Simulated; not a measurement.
# EuRh, PBE: a self-consistent calculation at fixed positions

Program: an electronic-structure code (development build), plane waves with its own PAW datasets. The cell is a known structure type with other elements put in, then strained and with its atoms displaced. It was generated, and needn't be a real material.

## Input

Lengths are in Å, energies in eV and positions fractional. Keys for the starting density, mixing and convergence are left out.

```yaml
crystal:
  lattice:
    - [3.30627, 8.0e-05, -0.000796]
    - [8.0e-05, 3.307142, -0.001032]
    - [-0.000988, -0.001281, 4.104134]
  atoms:
    - { symbol: Eu, position: [0.017672, 0.018152, 0.979876] }
    - { symbol: Rh, position: [0.516365, 0.517444, 0.50993] }
kpoints:
  mp_grid: { grid: [5, 5, 5], shift: [0.0, 0.0, 0.0] }
magnetization:
  spin_polarized: false
scf:
  occupations: { method: fermi_dirac }
  lower_state_search: "off"
hamiltonian:
  pseudopotentials: { kind: paw }
  xc: pbe
basis:
  ecutwfc: 420
```

## Result

- Free energy: -15163.7533 eV per cell, -7581.8767 eV per atom (its zero depends on the PAW datasets)
- Energy extrapolated to zero smearing: -15163.3649 eV per cell
- Valence electrons: 34
- k-points at the start of the run: 63
- Spin: not polarised

Electrons near each atom are the smooth valence density's integral over a sphere (radii in Å: Eu 1.40, Rh 1.40). The spheres may overlap, only waves up to 11 Å⁻¹ are summed, and the values aren't ionic charges.

| Atom | Electrons |
|---|---|
| Eu 1 | 14.82 |
| Rh 2 | 16.06 |

Long-wave Fourier components of the smooth valence density, as its integral over the cell times exp(-iG·r), in electrons:

| h k l | d, Å | Re | Im |
|---|---|---|---|
| 0 0 1 | 4.104 | -1.21 | 2.37 |
| 0 1 0 | 3.307 | -1.14 | 0.08 |
| 1 0 0 | 3.306 | -1.14 | 0.03 |
| 0 1 -1 | 2.576 | 17.2 | -2.38 |
| 1 0 -1 | 2.575 | 17.2 | -2.29 |
| 0 1 1 | 2.574 | 17.3 | -1.49 |
| 1 0 1 | 2.574 | 17.3 | -1.40 |
| 1 1 0 | 2.338 | 15.3 | -3.39 |
| 1 -1 0 | 2.338 | 15.7 | 0.08 |
| 0 0 2 | 2.052 | 12.7 | 0.66 |
| 1 1 -1 | 2.032 | -1.03 | -1.07 |
| 1 -1 1 | 2.032 | -0.78 | 1.15 |
| 1 -1 -1 | 2.031 | -0.77 | -1.21 |
| 1 1 1 | 2.031 | -0.51 | 1.24 |

This state isn't known to be the ground state.
